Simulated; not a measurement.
# MnTe2O6, PBE: a self-consistent calculation at fixed positions

Program: an electronic-structure code (development build), plane waves with its own PAW datasets. The cell is a known structure type with other elements put in, then strained and with its atoms displaced. It was generated, and needn't be a real material.

## Input

Lengths are in Å, energies in eV and positions fractional. Keys for the starting density, mixing and convergence are left out.

```yaml
crystal:
  lattice:
    - [0.029766, 4.005221, -0.045599]
    - [5.293359, -1.963501, 0.11941]
    - [2.845557, 0.102437, -7.11635]
  atoms:
    - { symbol: Mn, position: [0.016803, 0.016849, 0.989532] }
    - { symbol: Te, position: [0.817498, 0.628001, 0.634707] }
    - { symbol: Te, position: [0.184019, 0.378099, 0.347859] }
    - { symbol: O, position: [0.645236, 0.295305, 0.897214] }
    - { symbol: O, position: [0.343649, 0.687979, 0.10417] }
    - { symbol: O, position: [0.955647, 0.931154, 0.709353] }
    - { symbol: O, position: [0.057453, 0.079314, 0.29041] }
    - { symbol: O, position: [0.706025, 0.385743, 0.442237] }
    - { symbol: O, position: [0.308432, 0.596873, 0.573394] }
kpoints:
  mp_grid: { grid: [5, 4, 3], shift: [0.5, 0.0, 0.5] }
magnetization:
  spin_polarized: false
scf:
  occupations: { method: fermi_dirac }
  lower_state_search: "off"
hamiltonian:
  pseudopotentials: { kind: paw }
  xc: pbe
basis:
  ecutwfc: 420
```

## Result

- Free energy: -21251.1613 eV per cell, -2361.2401 eV per atom (its zero depends on the PAW datasets)
- Energy extrapolated to zero smearing: -21250.9551 eV per cell
- Valence electrons: 83
- k-points at the start of the run: 31
- Spin: not polarised

Electrons near each atom are the smooth valence density's integral over a sphere (radii in Å: Mn 1.40, Te 1.40, O 0.95). The spheres may overlap, only waves up to 11 Å⁻¹ are summed, and the values aren't ionic charges.

| Atom | Electrons |
|---|---|
| Mn 1 | 13.51 |
| Te 2 | 14.26 |
| Te 3 | 14.53 |
| O 4 | 5.44 |
| O 5 | 5.50 |
| O 6 | 5.61 |
| O 7 | 5.69 |
| O 8 | 5.64 |
| O 9 | 5.66 |

Long-wave Fourier components of the smooth valence density, as its integral over the cell times exp(-iG·r), in electrons:

| h k l | d, Å | Re | Im |
|---|---|---|---|
| 0 0 1 | 7.165 | -7.93 | 0.45 |
| 0 1 1 | 4.991 | 11.1 | -0.16 |
| 0 1 0 | 4.965 | -7.35 | -1.96 |
| 1 0 0 | 3.721 | 20.5 | -1.74 |
| 1 -1 0 | 3.707 | 19.8 | 0.49 |
| 0 0 2 | 3.583 | 7.05 | 0.26 |
| 0 1 2 | 3.566 | 30.3 | 2.42 |
| 0 1 -1 | 3.536 | 34.6 | -3.00 |
| 1 0 1 | 3.532 | -17.0 | -2.11 |
| 1 -1 -1 | 3.452 | -14.8 | -0.12 |
| 1 -1 1 | 3.153 | 19.0 | 1.43 |
| 1 0 -1 | 3.112 | 19.1 | -2.32 |
| 1 0 2 | 2.806 | 2.30 | 2.85 |
| 1 -1 -2 | 2.732 | 1.54 | -2.51 |

This state isn't known to be the ground state.
